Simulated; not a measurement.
# Er2Cl2O4H4CoZr, r2SCAN: a self-consistent calculation at fixed positions

Program: an electronic-structure code (development build), plane waves with its own PAW datasets. The cell is a stack of two films. It was generated, and needn't be a real material.

## Input

Lengths are in Å, energies in eV and positions fractional. Keys for the starting density, mixing and convergence are left out.

```yaml
crystal:
  lattice:
    - [3.564899, -0.001781, -0.029845]
    - [0.002916, -5.564838, -0.026435]
    - [-0.091272, 0.049366, 10.41025]
  atoms:
    - { symbol: Er, position: [0.974007, 0.340009, 0.208916] }
    - { symbol: Er, position: [0.46627, 0.012359, 0.520668] }
    - { symbol: Cl, position: [0.457016, 0.664594, 0.166619] }
    - { symbol: Cl, position: [0.963857, 0.672492, 0.560113] }
    - { symbol: O, position: [0.471041, 0.181289, 0.080414] }
    - { symbol: O, position: [0.954849, 0.163282, 0.656058] }
    - { symbol: H, position: [0.466542, 0.040499, 0.094901] }
    - { symbol: H, position: [0.980758, 0.295158, 0.641787] }
    - { symbol: O, position: [0.451468, 0.315479, 0.403615] }
    - { symbol: O, position: [0.963115, 0.019663, 0.333109] }
    - { symbol: H, position: [0.456029, 0.416034, 0.485845] }
    - { symbol: H, position: [0.972202, 0.906419, 0.251503] }
    - { symbol: Co, position: [0.710737, 0.798196, 0.86743] }
    - { symbol: Zr, position: [0.217985, 0.297847, 0.866406] }
kpoints:
  mp_grid: { grid: [5, 3, 2], shift: [0.5, 0.5, 0.5] }
magnetization:
  spin_polarized: false
scf:
  occupations: { method: fermi_dirac }
  lower_state_search: standard
hamiltonian:
  pseudopotentials: { kind: paw }
  xc: r2scan
basis:
  ecutwfc: 500
```

## Result

- Free energy: -38029.0076 eV per cell, -2716.3577 eV per atom (its zero depends on the PAW datasets)
- Energy extrapolated to zero smearing: -38028.4893 eV per cell
- Valence electrons: 115
- k-points at the start of the run: 15
- Spin: not polarised

Electrons near each atom are the smooth valence density's integral over a sphere (radii in Å: Er 1.40, Cl 1.28, O 0.95, H 0.66, Co 1.39, Zr 1.40). The spheres may overlap, only waves up to 11 Å⁻¹ are summed, and the values aren't ionic charges.

| Atom | Electrons |
|---|---|
| Er 1 | 20.03 |
| Er 2 | 20.07 |
| Cl 3 | 6.35 |
| Cl 4 | 6.33 |
| O 5 | 6.04 |
| O 6 | 6.08 |
| H 7 | 1.63 |
| H 8 | 1.83 |
| O 9 | 5.86 |
| O 10 | 5.80 |
| H 11 | 0.95 |
| H 12 | 0.88 |
| Co 13 | 15.91 |
| Zr 14 | 9.61 |

Long-wave Fourier components of the smooth valence density, as its integral over the cell times exp(-iG·r), in electrons:

| h k l | d, Å | Re | Im |
|---|---|---|---|
| 0 0 1 | 10.409 | -6.46 | -7.64 |
| 0 1 0 | 5.565 | 14.0 | -18.0 |
| 0 0 2 | 5.204 | 0.77 | 0.63 |
| 0 1 -1 | 4.927 | 0.66 | -8.53 |
| 0 1 1 | 4.888 | -35.5 | 14.2 |
| 0 1 -2 | 3.819 | 30.0 | 5.24 |
| 0 1 2 | 3.783 | 8.09 | 12.0 |
| 1 0 0 | 3.564 | -1.75 | 5.62 |
| 0 0 3 | 3.470 | -37.1 | 24.7 |
| 1 0 -1 | 3.390 | 11.1 | 14.4 |
| 1 0 1 | 3.355 | 1.61 | -2.28 |
| 1 1 0 | 3.003 | -32.0 | -8.04 |
| 1 -1 0 | 3.000 | -0.37 | 13.9 |
| 1 0 -2 | 2.965 | -25.1 | -1.30 |

This state isn't known to be the ground state.
